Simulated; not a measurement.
# As6CoSn, PBE: a self-consistent calculation at fixed positions

Program: an electronic-structure code (development build), plane waves with its own PAW datasets. The cell is a known structure type with other elements put in, then strained and with its atoms displaced. It was generated, and needn't be a real material.

## Input

Lengths are in Å, energies in eV and positions fractional. Keys for the starting density, mixing and convergence are left out.

```yaml
crystal:
  lattice:
    - [6.378073, -0.241414, 0.096443]
    - [-3.398107, 5.364473, -0.179318]
    - [0.225336, -3.630756, 5.549724]
  atoms:
    - { symbol: As, position: [0.424513, 0.245263, 0.256689] }
    - { symbol: As, position: [0.022896, 0.435621, 0.245017] }
    - { symbol: As, position: [0.801333, 0.826231, 0.243093] }
    - { symbol: As, position: [0.574824, 0.769287, 0.758037] }
    - { symbol: As, position: [0.970347, 0.55818, 0.752644] }
    - { symbol: As, position: [0.188968, 0.16561, 0.753236] }
    - { symbol: Co, position: [0.507163, 0.003011, 0.501684] }
    - { symbol: Sn, position: [0.000343, 0.002026, 0.994562] }
kpoints:
  mp_grid: { grid: [4, 4, 4], shift: [0.5, 0.5, 0.5] }
magnetization:
  spin_polarized: false
scf:
  occupations: { method: fermi_dirac }
  lower_state_search: "off"
hamiltonian:
  pseudopotentials: { kind: paw }
  xc: pbe
basis:
  ecutwfc: 420
```

## Result

- Free energy: -40277.1025 eV per cell, -5034.6378 eV per atom (its zero depends on the PAW datasets)
- Energy extrapolated to zero smearing: -40276.9744 eV per cell
- Valence electrons: 121
- k-points at the start of the run: 32
- Spin: not polarised

Electrons near each atom are the smooth valence density's integral over a sphere (radii in Å: As 1.40, Co 1.39, Sn 1.40). The spheres may overlap, only waves up to 11 Å⁻¹ are summed, and the values aren't ionic charges.

| Atom | Electrons |
|---|---|
| As 1 | 13.81 |
| As 2 | 13.94 |
| As 3 | 13.88 |
| As 4 | 13.84 |
| As 5 | 13.94 |
| As 6 | 13.97 |
| Co 7 | 16.09 |
| Sn 8 | 13.32 |

Long-wave Fourier components of the smooth valence density, as its integral over the cell times exp(-iG·r), in electrons:

| h k l | d, Å | Re | Im |
|---|---|---|---|
| 0 0 1 | 5.456 | -2.30 | 0.57 |
| 1 -1 0 | 5.242 | 9.48 | 1.08 |
| 0 1 -1 | 5.050 | 8.49 | -0.59 |
| 1 0 0 | 5.005 | 7.25 | 1.40 |
| 1 -1 1 | 4.751 | 19.8 | 0.10 |
| 1 0 -1 | 4.426 | 18.1 | -0.72 |
| 0 1 0 | 4.313 | 16.0 | -0.64 |
| 0 1 -2 | 3.300 | 29.1 | -0.69 |
| 1 -1 -1 | 3.233 | 27.0 | 1.48 |
| 1 0 1 | 3.228 | 28.9 | 0.72 |
| 2 -1 0 | 3.181 | -5.85 | -1.87 |
| 1 -2 1 | 3.160 | -4.30 | 0.90 |
| 1 1 -1 | 2.962 | -7.96 | -1.67 |
| 1 -1 2 | 2.894 | -14.0 | 1.31 |

This state isn't known to be the ground state.
